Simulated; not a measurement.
# Ag3Ca3As3, PBE: a self-consistent calculation at fixed positions

Program: an electronic-structure code (development build), plane waves with its own PAW datasets. The cell matches entry 7209305 of the Crystallography Open Database, at 1.015 times its volume per atom.

## Input

Lengths are in Å, energies in eV and positions fractional. Keys for the starting density, mixing and convergence are left out.

```yaml
crystal:
  lattice:
    - [7.239832, 0.0, 0.0]
    - [-3.619916, 6.269882, 0.0]
    - [0.0, 0.0, 4.291239]
  atoms:
    - { symbol: Ag, position: [0.2492, 0.0, 0.0] }
    - { symbol: Ag, position: [0.7508, 0.7508, 0.0] }
    - { symbol: Ag, position: [0.0, 0.2492, 0.0] }
    - { symbol: Ca, position: [0.5854, 0.0, 0.5] }
    - { symbol: Ca, position: [0.4146, 0.4146, 0.5] }
    - { symbol: Ca, position: [0.0, 0.5854, 0.5] }
    - { symbol: As, position: [0.3333, 0.6667, 0.0] }
    - { symbol: As, position: [0.6667, 0.3333, 0.0] }
    - { symbol: As, position: [0.0, 0.0, 0.5] }
kpoints:
  mp_grid: { grid: [3, 3, 4], shift: [0.0, 0.0, 0.0] }
magnetization:
  spin_polarized: false
scf:
  occupations: { method: gaussian, width: 0.0467 }
  lower_state_search: "off"
hamiltonian:
  pseudopotentials: { kind: paw }
  xc: pbe
basis:
  ecutwfc: 420
```

## Result

- Free energy: -42797.7270 eV per cell, -4755.3030 eV per atom (its zero depends on the PAW datasets)
- Energy extrapolated to zero smearing: -42797.7270 eV per cell
- Valence electrons: 132
- k-points at the start of the run: 12
- Spin: not polarised

Electrons near each atom are the smooth valence density's integral over a sphere (radii in Å: Ag 1.40, Ca 1.40, As 1.40). The spheres may overlap, only waves up to 11 Å⁻¹ are summed, and the values aren't ionic charges.

| Atom | Electrons |
|---|---|
| Ag 1 | 18.05 |
| Ag 2 | 18.05 |
| Ag 3 | 18.05 |
| Ca 4 | 8.47 |
| Ca 5 | 8.47 |
| Ca 6 | 8.47 |
| As 7 | 14.13 |
| As 8 | 14.13 |
| As 9 | 14.09 |

Long-wave Fourier components of the smooth valence density, as its integral over the cell times exp(-iG·r), in electrons:

| h k l | d, Å | Re | Im |
|---|---|---|---|
| 0 1 0 | 6.270 | 11.2 | 0.00 |
| 1 0 0 | 6.270 | 11.2 | 0.00 |
| 1 -1 0 | 6.270 | 11.2 | 0.00 |
| 0 0 1 | 4.291 | 36.9 | 0.00 |
| 1 1 0 | 3.620 | 11.8 | -16.0 |
| 2 -1 0 | 3.620 | 11.8 | 16.0 |
| 1 -2 0 | 3.620 | 11.8 | -16.0 |
| 0 1 1 | 3.541 | -3.58 | 0.00 |
| 0 1 -1 | 3.541 | -3.58 | 0.00 |
| 1 0 1 | 3.541 | -3.58 | 0.00 |
| 1 0 -1 | 3.541 | -3.58 | 0.00 |
| 1 -1 1 | 3.541 | -3.59 | 0.00 |
| 1 -1 -1 | 3.541 | -3.59 | 0.00 |
| 0 2 0 | 3.135 | -1.79 | 0.00 |

This state isn't known to be the ground state.
